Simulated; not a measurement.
# Lu2Se6B2, PBEsol: a self-consistent calculation at fixed positions

Program: an electronic-structure code (development build), plane waves with its own PAW datasets. The cell is a known structure type with other elements put in, at an estimated volume. It was generated, and needn't be a real material.

## Input

Lengths are in Å, energies in eV and positions fractional. Keys for the starting density, mixing and convergence are left out.

```yaml
crystal:
  lattice:
    - [3.183834, 5.514556, 0.0]
    - [-3.183834, 5.514556, 0.0]
    - [-3.183834, 1.838181, 7.000768]
  atoms:
    - { symbol: Lu, position: [0.0, 0.0, 0.0] }
    - { symbol: Lu, position: [0.5, 0.0, 0.5] }
    - { symbol: Se, position: [0.9713, 0.7787, 0.75] }
    - { symbol: Se, position: [0.25, 0.2213, 0.75] }
    - { symbol: Se, position: [0.5287, 0.5, 0.75] }
    - { symbol: Se, position: [0.0287, 0.2213, 0.25] }
    - { symbol: Se, position: [0.75, 0.7787, 0.25] }
    - { symbol: Se, position: [0.4713, 0.5, 0.25] }
    - { symbol: B, position: [0.25, 0.5, 0.75] }
    - { symbol: B, position: [0.75, 0.5, 0.25] }
kpoints:
  mp_grid: { grid: [4, 4, 3], shift: [0.0, 0.5, 0.5] }
magnetization:
  spin_polarized: false
scf:
  occupations: { method: fermi_dirac }
  lower_state_search: "off"
hamiltonian:
  pseudopotentials: { kind: paw }
  xc: pbesol
basis:
  ecutwfc: 420
```

## Result

- Free energy: -62079.1512 eV per cell, -6207.9151 eV per atom (its zero depends on the PAW datasets)
- Energy extrapolated to zero smearing: -62079.1511 eV per cell
- Valence electrons: 152
- k-points at the start of the run: 16
- Spin: not polarised

Electrons near each atom are the smooth valence density's integral over a sphere (radii in Å: Lu 1.40, Se 1.40, B 1.15). The spheres may overlap, only waves up to 11 Å⁻¹ are summed, and the values aren't ionic charges.

| Atom | Electrons |
|---|---|
| Lu 1 | 22.68 |
| Lu 2 | 22.68 |
| Se 3 | 15.39 |
| Se 4 | 15.39 |
| Se 5 | 15.39 |
| Se 6 | 15.39 |
| Se 7 | 15.39 |
| Se 8 | 15.39 |
| B 9 | 3.85 |
| B 10 | 3.85 |

Long-wave Fourier components of the smooth valence density, as its integral over the cell times exp(-iG·r), in electrons:

| h k l | d, Å | Re | Im |
|---|---|---|---|
| 0 1 0 | 4.882 | 20.1 | 0.00 |
| 1 0 -1 | 4.882 | 20.1 | 0.00 |
| 1 1 1 | 4.882 | 20.1 | 0.00 |
| 0 1 2 | 3.803 | 57.7 | 0.00 |
| 1 0 1 | 3.803 | 57.7 | 0.00 |
| 1 1 -1 | 3.803 | 57.7 | 0.00 |
| 0 0 2 | 3.500 | -38.0 | 0.00 |
| 1 2 1 | 3.184 | 9.06 | 0.00 |
| 1 -1 -1 | 3.184 | 9.06 | 0.00 |
| 2 1 0 | 3.184 | 9.06 | 0.00 |
| 1 2 0 | 2.898 | -49.6 | 0.00 |
| 1 2 2 | 2.898 | 49.6 | 0.00 |
| 1 -1 0 | 2.898 | 49.6 | 0.00 |
| 1 -1 -2 | 2.898 | -49.6 | 0.00 |

This state isn't known to be the ground state.
